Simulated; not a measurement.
# Al4Sr, PBE: a self-consistent calculation at fixed positions

Program: an electronic-structure code (development build), plane waves with its own PAW datasets. The cell is strained, with displaced atoms. It was generated, and needn't be a real material.

## Input

Lengths are in Å, energies in eV and positions fractional. Keys for the starting density, mixing and convergence are left out.

```yaml
crystal:
  lattice:
    - [-0.007511, 4.365566, -0.017981]
    - [4.440559, -0.007511, -0.035383]
    - [2.260688, 2.201472, -5.501141]
  atoms:
    - { symbol: Al, position: [0.757982, 0.2475, 0.504165] }
    - { symbol: Al, position: [0.243339, 0.758206, 0.507326] }
    - { symbol: Al, position: [0.402556, 0.398238, 0.208338] }
    - { symbol: Al, position: [0.590937, 0.596037, 0.802859] }
    - { symbol: Sr, position: [0.993403, 0.002756, 0.995989] }
kpoints:
  mp_grid: { grid: [5, 5, 4], shift: [0.5, 0.5, 0.5] }
magnetization:
  spin_polarized: false
scf:
  occupations: { method: methfessel_paxton, width: 0.04 }
  lower_state_search: "off"
hamiltonian:
  pseudopotentials: { kind: paw }
  xc: pbe
basis:
  ecutwfc: 420
```

## Result

- Free energy: -5694.7192 eV per cell, -1138.9438 eV per atom (its zero depends on the PAW datasets)
- Energy extrapolated to zero smearing: -5694.7192 eV per cell
- Valence electrons: 22
- k-points at the start of the run: 50
- Spin: not polarised

Electrons near each atom are the smooth valence density's integral over a sphere (radii in Å: Al 1.40, Sr 1.40). The spheres may overlap, only waves up to 11 Å⁻¹ are summed, and the values aren't ionic charges.

| Atom | Electrons |
|---|---|
| Al 1 | 2.02 |
| Al 2 | 2.02 |
| Al 3 | 2.30 |
| Al 4 | 2.31 |
| Sr 5 | 8.11 |

Long-wave Fourier components of the smooth valence density, as its integral over the cell times exp(-iG·r), in electrons:

| h k l | d, Å | Re | Im |
|---|---|---|---|
| 0 0 1 | 5.474 | 4.98 | 0.29 |
| 0 1 1 | 4.138 | 4.10 | 0.09 |
| 0 1 0 | 4.092 | 4.23 | -0.15 |
| 1 0 1 | 4.066 | 4.13 | 0.45 |
| 1 0 0 | 4.043 | 4.19 | 0.22 |
| 1 -1 0 | 3.118 | 4.79 | 0.27 |
| 1 1 1 | 3.107 | 4.77 | 0.32 |
| 0 1 2 | 2.842 | 4.63 | 0.12 |
| 1 0 2 | 2.811 | 4.53 | 0.37 |
| 0 1 -1 | 2.797 | 4.43 | -0.16 |
| 1 0 -1 | 2.788 | 4.37 | 0.08 |
| 0 0 2 | 2.737 | 4.13 | 0.20 |
| 1 1 2 | 2.722 | 4.80 | 0.23 |
| 1 -1 -1 | 2.716 | 4.83 | 0.17 |

This state isn't known to be the ground state.
